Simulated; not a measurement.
# Tb2B2Se8K2, r2SCAN: a self-consistent calculation at fixed positions

Program: an electronic-structure code (development build), plane waves with its own PAW datasets. The cell is a known structure type with other elements put in, then strained and with its atoms displaced. It was generated, and needn't be a real material.

## Input

Lengths are in Å, energies in eV and positions fractional. Keys for the starting density, mixing and convergence are left out.

```yaml
crystal:
  lattice:
    - [6.802323, -0.039514, 0.024513]
    - [-0.040577, 7.026349, 0.021534]
    - [-2.768817, 0.042842, 8.580802]
  atoms:
    - { symbol: Tb, position: [0.23887, 0.133008, 0.565643] }
    - { symbol: Tb, position: [0.729872, 0.650112, 0.424312] }
    - { symbol: B, position: [0.22187, 0.616568, 0.332913] }
    - { symbol: B, position: [0.778438, 0.130104, 0.678526] }
    - { symbol: Se, position: [0.053445, 0.849771, 0.293992] }
    - { symbol: Se, position: [0.990065, 0.370319, 0.704227] }
    - { symbol: Se, position: [0.018773, 0.876911, 0.731031] }
    - { symbol: Se, position: [0.999755, 0.383956, 0.277072] }
    - { symbol: Se, position: [0.553608, 0.11117, 0.839829] }
    - { symbol: Se, position: [0.416312, 0.602503, 0.189365] }
    - { symbol: Se, position: [0.57201, 0.066445, 0.438192] }
    - { symbol: Se, position: [0.45309, 0.549317, 0.541085] }
    - { symbol: K, position: [0.277053, 0.102907, 0.07827] }
    - { symbol: K, position: [0.741431, 0.59166, 0.937135] }
kpoints:
  mp_grid: { grid: [3, 3, 2], shift: [0.5, 0.0, 0.5] }
magnetization:
  spin_polarized: false
scf:
  occupations: { method: cold, width: 0.0196 }
hamiltonian:
  pseudopotentials: { kind: paw }
  xc: r2scan
basis:
  ecutwfc: 500
```

## Result

- Free energy: -67138.2875 eV per cell, -4795.5920 eV per atom (its zero depends on the PAW datasets)
- Energy extrapolated to zero smearing: -67138.2864 eV per cell
- Valence electrons: 190
- k-points at the start of the run: 9
- Spin: not polarised

Electrons near each atom are the smooth valence density's integral over a sphere (radii in Å: Tb 1.40, B 1.15, Se 1.40, K 1.40). The spheres may overlap, only waves up to 11 Å⁻¹ are summed, and the values aren't ionic charges.

| Atom | Electrons |
|---|---|
| Tb 1 | 16.67 |
| Tb 2 | 16.88 |
| B 3 | 2.84 |
| B 4 | 2.33 |
| Se 5 | 15.15 |
| Se 6 | 14.98 |
| Se 7 | 14.92 |
| Se 8 | 15.00 |
| Se 9 | 14.97 |
| Se 10 | 15.19 |
| Se 11 | 15.03 |
| Se 12 | 15.21 |
| K 13 | 7.81 |
| K 14 | 7.78 |

Long-wave Fourier components of the smooth valence density, as its integral over the cell times exp(-iG·r), in electrons:

| h k l | d, Å | Re | Im |
|---|---|---|---|
| 0 0 1 | 8.591 | -47.1 | -4.70 |
| 0 1 0 | 7.026 | -2.02 | 0.11 |
| 1 0 0 | 6.481 | 2.08 | -5.95 |
| 1 0 -1 | 6.149 | 8.08 | -3.63 |
| 0 1 1 | 5.455 | 25.7 | 19.5 |
| 0 1 -1 | 5.422 | -21.8 | -22.0 |
| 1 -1 0 | 4.786 | 11.7 | -14.4 |
| 1 1 0 | 4.742 | -12.2 | -11.9 |
| 1 -1 -1 | 4.657 | -26.4 | 1.36 |
| 1 1 -1 | 4.597 | 13.3 | 13.3 |
| 1 0 1 | 4.552 | -6.24 | 3.95 |
| 0 0 2 | 4.295 | -17.6 | 7.16 |
| 1 0 -2 | 4.218 | -12.9 | 13.7 |
| 1 -1 1 | 3.826 | -3.77 | -4.79 |

This state isn't known to be the ground state.
